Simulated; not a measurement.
# La2S2F2, a composed functional: a self-consistent calculation at fixed positions

Program: an electronic-structure code (development build), plane waves with its own PAW datasets. The cell is a known structure type with other elements put in, at an estimated volume, with no exact symmetry. It was generated, and needn't be a real material.

## Input

Lengths are in Å, energies in eV and positions fractional. Keys for the starting density, mixing and convergence are left out.

```yaml
crystal:
  lattice:
    - [4.10876606, 0.00443252, -0.04409101]
    - [0.00443252, 3.96721168, -0.06350041]
    - [-0.07636763, -0.10998732, 7.20571982]
  atoms:
    - { symbol: La, position: [0.228591, 0.229172, 0.239372] }
    - { symbol: La, position: [0.747867, 0.739613, 0.774099] }
    - { symbol: S, position: [0.260601, 0.255373, 0.661591] }
    - { symbol: S, position: [0.758902, 0.737872, 0.335034] }
    - { symbol: F, position: [0.738888, 0.256553, 0.998578] }
    - { symbol: F, position: [0.241383, 0.764102, 0.001145] }
kpoints:
  mp_grid: { grid: [5, 5, 3], shift: [0.0, 0.0, 0.0] }
magnetization:
  spin_polarized: false
scf:
  occupations: { method: fermi_dirac, width: 0.0401 }
  lower_state_search: "off"
hamiltonian:
  pseudopotentials: { kind: paw }
  xc: { exchange: { rpbe: 0.75, slater: 0.25 }, correlation: lda }
basis:
  ecutwfc: 420
```

## Result

- Free energy: -15982.7810 eV per cell, -2663.7968 eV per atom (its zero depends on the PAW datasets)
- Energy extrapolated to zero smearing: -15982.7810 eV per cell
- Valence electrons: 48
- k-points at the start of the run: 38
- Spin: not polarised

Electrons near each atom are the smooth valence density's integral over a sphere (radii in Å: La 1.40, S 1.32, F 0.96). The spheres may overlap, only waves up to 11 Å⁻¹ are summed, and the values aren't ionic charges.

| Atom | Electrons |
|---|---|
| La 1 | 8.13 |
| La 2 | 8.11 |
| S 3 | 5.45 |
| S 4 | 5.46 |
| F 5 | 6.73 |
| F 6 | 6.73 |

Long-wave Fourier components of the smooth valence density, as its integral over the cell times exp(-iG·r), in electrons:

| h k l | d, Å | Re | Im |
|---|---|---|---|
| 0 0 1 | 7.202 | 9.87 | -0.13 |
| 1 0 0 | 4.108 | 0.60 | 0.04 |
| 0 1 0 | 3.966 | 0.23 | 0.00 |
| 1 0 -1 | 3.602 | 4.28 | 1.67 |
| 0 0 2 | 3.601 | -1.55 | 0.82 |
| 1 0 1 | 3.536 | -4.26 | -0.65 |
| 0 1 -1 | 3.521 | 4.49 | 1.36 |
| 0 1 1 | 3.429 | -3.40 | -0.39 |
| 1 1 0 | 2.856 | -1.51 | -1.07 |
| 1 -1 0 | 2.851 | 1.69 | -1.96 |
| 1 0 -2 | 2.737 | 5.19 | -0.18 |
| 0 1 -2 | 2.708 | 5.34 | 0.21 |
| 1 1 -1 | 2.689 | 12.8 | -0.22 |
| 1 0 2 | 2.680 | -5.90 | 0.17 |

This state isn't known to be the ground state.
